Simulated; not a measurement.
# Tl2Cl2, RPBE: a self-consistent calculation at fixed positions

Program: an electronic-structure code (development build), plane waves with its own PAW datasets. The cell is a known structure type with other elements put in, at an estimated volume, with no exact symmetry. It was generated, and needn't be a real material.

## Input

Lengths are in Å, energies in eV and positions fractional. Keys for the starting density, mixing and convergence are left out.

```yaml
crystal:
  lattice:
    - [7.4785332, 0.01574165, 0.0116821]
    - [0.00787133, 3.69938042, 0.03027033]
    - [0.00584105, 0.03027033, 3.71762895]
  atoms:
    - { symbol: Tl, position: [0.999604, 0.96823, 0.980959] }
    - { symbol: Tl, position: [0.488662, 0.950889, 0.957532] }
    - { symbol: Cl, position: [0.232133, 0.463999, 0.538034] }
    - { symbol: Cl, position: [0.784297, 0.517559, 0.50368] }
kpoints:
  mp_grid: { grid: [3, 5, 5], shift: [0.5, 0.0, 0.5] }
magnetization:
  spin_polarized: false
scf:
  occupations: { method: fermi_dirac }
  lower_state_search: "off"
hamiltonian:
  pseudopotentials: { kind: paw }
  xc: rpbe
basis:
  ecutwfc: 420
```

## Result

- Free energy: -25088.0822 eV per cell, -6272.0205 eV per atom (its zero depends on the PAW datasets)
- Energy extrapolated to zero smearing: -25088.0822 eV per cell
- Valence electrons: 40
- k-points at the start of the run: 38
- Spin: not polarised

Electrons near each atom are the smooth valence density's integral over a sphere (radii in Å: Tl 1.40, Cl 1.28). The spheres may overlap, only waves up to 11 Å⁻¹ are summed, and the values aren't ionic charges.

| Atom | Electrons |
|---|---|
| Tl 1 | 11.21 |
| Tl 2 | 11.14 |
| Cl 3 | 6.22 |
| Cl 4 | 6.22 |

Long-wave Fourier components of the smooth valence density, as its integral over the cell times exp(-iG·r), in electrons:

| h k l | d, Å | Re | Im |
|---|---|---|---|
| 1 0 0 | 7.479 | 2.14 | -0.88 |
| 2 0 0 | 3.739 | 8.10 | 2.11 |
| 0 0 1 | 3.717 | 7.44 | 4.36 |
| 0 1 0 | 3.699 | 7.22 | 3.66 |
| 1 0 1 | 3.333 | -0.02 | -1.54 |
| 1 0 -1 | 3.325 | -2.04 | 0.41 |
| 1 1 0 | 3.321 | -2.22 | -1.32 |
| 1 -1 0 | 3.310 | 0.16 | 0.28 |
| 0 1 1 | 2.644 | 16.5 | 4.68 |
| 2 0 1 | 2.640 | 16.9 | 1.77 |
| 2 1 0 | 2.635 | 16.3 | 3.55 |
| 2 0 -1 | 2.632 | 17.0 | -1.27 |
| 2 -1 0 | 2.624 | 17.2 | -3.04 |
| 0 1 -1 | 2.601 | 17.0 | 1.74 |

This state isn't known to be the ground state.
